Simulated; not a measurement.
# Cu2Al2S4, PBE: a self-consistent calculation at fixed positions

Program: an electronic-structure code (development build), plane waves with its own PAW datasets. The cell matches entry 9009930 of the Crystallography Open Database, at 1.040 times its volume per atom.

## Input

Lengths are in Å, energies in eV and positions fractional. Keys for the starting density, mixing and convergence are left out.

```yaml
crystal:
  lattice:
    - [0.0, 5.403956, 0.0]
    - [5.403956, 0.0, 0.0]
    - [2.701978, 2.701978, -5.290884]
  atoms:
    - { symbol: Cu, position: [0.0, 0.0, 0.0] }
    - { symbol: Cu, position: [0.75, 0.25, 0.5] }
    - { symbol: Al, position: [0.5, 0.5, 0.0] }
    - { symbol: Al, position: [0.25, 0.75, 0.5] }
    - { symbol: S, position: [0.375, 0.393, 0.75] }
    - { symbol: S, position: [0.607, 0.125, 0.25] }
    - { symbol: S, position: [0.875, 0.857, 0.75] }
    - { symbol: S, position: [0.143, 0.625, 0.25] }
kpoints:
  mp_grid: { grid: [4, 4, 4], shift: [0.0, 0.0, 0.5] }
magnetization:
  spin_polarized: false
scf:
  occupations: { method: fermi_dirac }
  lower_state_search: "off"
hamiltonian:
  pseudopotentials: { kind: paw }
  xc: pbe
basis:
  ecutwfc: 420
```

## Result

- Free energy: -17940.0462 eV per cell, -2242.5058 eV per atom (its zero depends on the PAW datasets)
- Energy extrapolated to zero smearing: -17940.0462 eV per cell
- Valence electrons: 68
- k-points at the start of the run: 11
- Spin: not polarised

Electrons near each atom are the smooth valence density's integral over a sphere (radii in Å: Cu 1.40, Al 1.40, S 1.32). The spheres may overlap, only waves up to 11 Å⁻¹ are summed, and the values aren't ionic charges.

| Atom | Electrons |
|---|---|
| Cu 1 | 18.57 |
| Cu 2 | 18.57 |
| Al 3 | 2.46 |
| Al 4 | 2.46 |
| S 5 | 5.51 |
| S 6 | 5.51 |
| S 7 | 5.51 |
| S 8 | 5.51 |

Long-wave Fourier components of the smooth valence density, as its integral over the cell times exp(-iG·r), in electrons:

| h k l | d, Å | Re | Im |
|---|---|---|---|
| 0 1 0 | 4.813 | 14.8 | -14.8 |
| 0 1 1 | 4.813 | 14.8 | 14.8 |
| 1 0 0 | 4.813 | 14.8 | 14.8 |
| 1 0 1 | 4.813 | 14.8 | -14.8 |
| 1 1 0 | 3.098 | 30.6 | 11.1 |
| 1 1 2 | 3.098 | 30.6 | -11.1 |
| 1 -1 1 | 3.098 | 30.6 | 11.1 |
| 1 -1 -1 | 3.098 | 30.6 | -11.1 |
| 0 1 2 | 2.954 | 14.5 | -14.5 |
| 0 1 -1 | 2.954 | 14.5 | 14.5 |
| 1 0 2 | 2.954 | 14.5 | 14.5 |
| 1 0 -1 | 2.954 | 14.5 | -14.5 |
| 0 2 1 | 2.702 | 19.8 | 0.00 |
| 2 0 1 | 2.702 | 19.8 | 0.00 |

This state isn't known to be the ground state.
